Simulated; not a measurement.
# CdSe4P2, PBE: a self-consistent calculation at fixed positions

Program: an electronic-structure code (development build), plane waves with its own PAW datasets. The cell is a known structure type with other elements put in, at an estimated volume. It was generated, and needn't be a real material.

## Input

Lengths are in Å, energies in eV and positions fractional. Keys for the starting density, mixing and convergence are left out.

```yaml
crystal:
  lattice:
    - [2.959537, 5.126069, 0.0]
    - [-2.959537, 5.126069, 0.0]
    - [-2.959537, 1.708686, 9.371612]
  atoms:
    - { symbol: Cd, position: [0.0, 0.0, 0.0] }
    - { symbol: Se, position: [0.3921, 0.2158, 0.1763] }
    - { symbol: Se, position: [0.6079, 0.7842, 0.8237] }
    - { symbol: P, position: [0.0884, 0.8232, 0.2652] }
    - { symbol: P, position: [0.9116, 0.1768, 0.7348] }
    - { symbol: Se, position: [0.208, 0.584, 0.624] }
    - { symbol: Se, position: [0.792, 0.416, 0.376] }
kpoints:
  mp_grid: { grid: [4, 4, 2], shift: [0.0, 0.0, 0.0] }
magnetization:
  spin_polarized: false
scf:
  occupations: { method: fermi_dirac }
  lower_state_search: "off"
hamiltonian:
  pseudopotentials: { kind: paw }
  xc: pbe
basis:
  ecutwfc: 420
```

## Result

- Free energy: -31632.3301 eV per cell, -4518.9043 eV per atom (its zero depends on the PAW datasets)
- Energy extrapolated to zero smearing: -31632.1360 eV per cell
- Valence electrons: 94
- k-points at the start of the run: 14
- Spin: not polarised

Electrons near each atom are the smooth valence density's integral over a sphere (radii in Å: Cd 1.40, Se 1.40, P 1.39). The spheres may overlap, only waves up to 11 Å⁻¹ are summed, and the values aren't ionic charges.

| Atom | Electrons |
|---|---|
| Cd 1 | 18.70 |
| Se 2 | 14.50 |
| Se 3 | 14.50 |
| P 4 | 3.74 |
| P 5 | 3.74 |
| Se 6 | 14.45 |
| Se 7 | 14.45 |

Long-wave Fourier components of the smooth valence density, as its integral over the cell times exp(-iG·r), in electrons:

| h k l | d, Å | Re | Im |
|---|---|---|---|
| 0 0 1 | 9.372 | 10.0 | 0.00 |
| 0 1 1 | 5.043 | 8.37 | 0.00 |
| 1 0 0 | 5.043 | 8.37 | 0.00 |
| 1 1 0 | 5.043 | 8.37 | 0.00 |
| 0 1 0 | 4.816 | 2.10 | 0.00 |
| 1 0 -1 | 4.816 | 2.10 | 0.00 |
| 1 1 1 | 4.816 | 2.10 | 0.00 |
| 0 0 2 | 4.686 | -5.25 | 0.00 |
| 1 0 1 | 4.142 | 1.93 | 0.00 |
| 0 1 2 | 4.142 | 1.93 | 0.00 |
| 1 1 -1 | 4.142 | 1.93 | 0.00 |
| 0 1 -1 | 3.788 | 58.2 | 0.00 |
| 1 1 2 | 3.788 | 58.2 | 0.00 |
| 1 0 -2 | 3.788 | 58.2 | 0.00 |

This state isn't known to be the ground state.
